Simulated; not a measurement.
# In4N4, HSE06: a self-consistent calculation at fixed positions

Program: an electronic-structure code (development build), plane waves with its own PAW datasets. The cell is strained, with displaced atoms. It was generated, and needn't be a real material.

## Input

Lengths are in Å, energies in eV and positions fractional. Keys for the starting density, mixing and convergence are left out.

```yaml
crystal:
  lattice:
    - [5.14968, 2.97531, 0.012762]
    - [-1.71281, 2.968814, -0.005449]
    - [0.014672, -0.001668, 5.525722]
  atoms:
    - { symbol: In, position: [0.161733, 0.507322, 0.993273] }
    - { symbol: In, position: [0.666422, 0.999303, 0.990195] }
    - { symbol: In, position: [0.340561, 0.007164, 0.508281] }
    - { symbol: In, position: [0.825133, 0.521403, 0.508154] }
    - { symbol: "N", position: [0.174494, 0.505844, 0.391915] }
    - { symbol: "N", position: [0.66176, 0.991199, 0.373882] }
    - { symbol: "N", position: [0.322136, 0.004367, 0.882526] }
    - { symbol: "N", position: [0.842418, 0.500019, 0.887717] }
kpoints:
  mp_grid: { grid: [2, 4, 2], shift: [0, 0, 0] }
magnetization:
  spin_polarized: false
scf:
  occupations: { method: fermi_dirac, width: 0.1266 }
hamiltonian:
  pseudopotentials: { kind: paw }
  xc: hse06
basis:
  ecutwfc: 420
```

## Result

The hybrid ran on the mesh above. Its free energy and density were then corrected to a 3×5×3 mesh, by adding the change that a PBE run showed between the two meshes.

- Free energy: -23940.7458 eV per cell, -2992.5932 eV per atom (its zero depends on the PAW datasets)
- Valence electrons: 72
- k-points at the start of the run: 12
- Spin: not polarised

Electrons near each atom are the smooth valence density's integral over a sphere (radii in Å: In 1.40, N 1.02). The spheres may overlap, only waves up to 11 Å⁻¹ are summed, and the values aren't ionic charges.

| Atom | Electrons |
|---|---|
| In 1 | 12.02 |
| In 2 | 11.89 |
| In 3 | 12.04 |
| In 4 | 11.88 |
| N 5 | 4.95 |
| N 6 | 5.01 |
| N 7 | 5.04 |
| N 8 | 5.06 |

Long-wave Fourier components of the smooth valence density, as the integral over the cell of the density times exp(-iG·r), in electrons:

| h k l | d, Å | Re | Im |
|---|---|---|---|
| 1 0 0 | 5.947 | -0.44 | 0.16 |
| 0 0 1 | 5.526 | 0.04 | 2.07 |
| 1 0 1 | 4.057 | 1.74 | 0.49 |
| 1 0 -1 | 4.040 | 1.17 | -0.53 |
| 0 1 0 | 3.428 | 0.07 | 1.41 |
| 2 0 0 | 2.974 | -21.9 | -0.33 |
| 1 1 0 | 2.970 | -23.2 | 0.71 |
| 1 -1 0 | 2.969 | -21.1 | -0.88 |
| 0 1 -1 | 2.917 | -0.12 | -0.53 |
| 0 1 1 | 2.909 | 0.35 | -0.63 |
| 0 0 2 | 2.763 | 29.4 | 13.1 |
| 2 0 1 | 2.623 | -6.66 | -16.0 |
| 1 -1 1 | 2.621 | 5.73 | 14.6 |
| 1 1 -1 | 2.617 | -6.18 | 15.3 |

This state isn't known to be the ground state.
